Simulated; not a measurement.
# BrAg, r2SCAN: a self-consistent calculation at fixed positions

Program: an electronic-structure code (development build), plane waves with its own PAW datasets. The cell matches entry 1509151 of the Crystallography Open Database, at 1.028 times its volume per atom.

## Input

Lengths are in Å, energies in eV and positions fractional. Keys for the starting density, mixing and convergence are left out.

```yaml
crystal:
  lattice:
    - [0.0, 2.897019, 2.897019]
    - [2.897019, 0.0, 2.897019]
    - [2.897019, 2.897019, 0.0]
  atoms:
    - { symbol: Br, position: [0.5, 0.5, 0.5] }
    - { symbol: Ag, position: [0.0, 0.0, 0.0] }
kpoints:
  mp_grid: { grid: [5, 5, 5], shift: [0.0, 0.0, 0.0] }
magnetization:
  spin_polarized: false
scf:
  occupations: { method: fermi_dirac }
  lower_state_search: "off"
hamiltonian:
  pseudopotentials: { kind: paw }
  xc: r2scan
basis:
  ecutwfc: 500
```

## Result

- Free energy: -10397.7115 eV per cell, -5198.8558 eV per atom (its zero depends on the PAW datasets)
- Energy extrapolated to zero smearing: -10397.7115 eV per cell
- Valence electrons: 26
- k-points at the start of the run: 10
- Spin: not polarised

Electrons near each atom are the smooth valence density's integral over a sphere (radii in Å: Br 1.40, Ag 1.40). The spheres may overlap, only waves up to 11 Å⁻¹ are summed, and the values aren't ionic charges.

| Atom | Electrons |
|---|---|
| Br 1 | 6.11 |
| Ag 2 | 17.86 |

Long-wave Fourier components of the smooth valence density, as its integral over the cell times exp(-iG·r), in electrons:

| h k l | d, Å | Re | Im |
|---|---|---|---|
| 1 1 1 | 3.345 | 10.2 | 0.00 |
| 0 0 1 | 3.345 | 10.2 | 0.00 |
| 0 1 0 | 3.345 | 10.2 | 0.00 |
| 1 0 0 | 3.345 | 10.2 | 0.00 |
| 0 1 1 | 2.897 | 15.0 | 0.00 |
| 1 0 1 | 2.897 | 15.0 | 0.00 |
| 1 1 0 | 2.897 | 15.0 | 0.00 |
| 1 1 2 | 2.049 | 9.62 | 0.00 |
| 1 2 1 | 2.049 | 9.62 | 0.00 |
| 1 -1 0 | 2.049 | 9.62 | 0.00 |
| 2 1 1 | 2.049 | 9.62 | 0.00 |
| 0 1 -1 | 2.049 | 9.62 | 0.00 |
| 1 0 -1 | 2.049 | 9.62 | 0.00 |
| 1 2 0 | 1.747 | 6.67 | 0.00 |

This state isn't known to be the ground state.
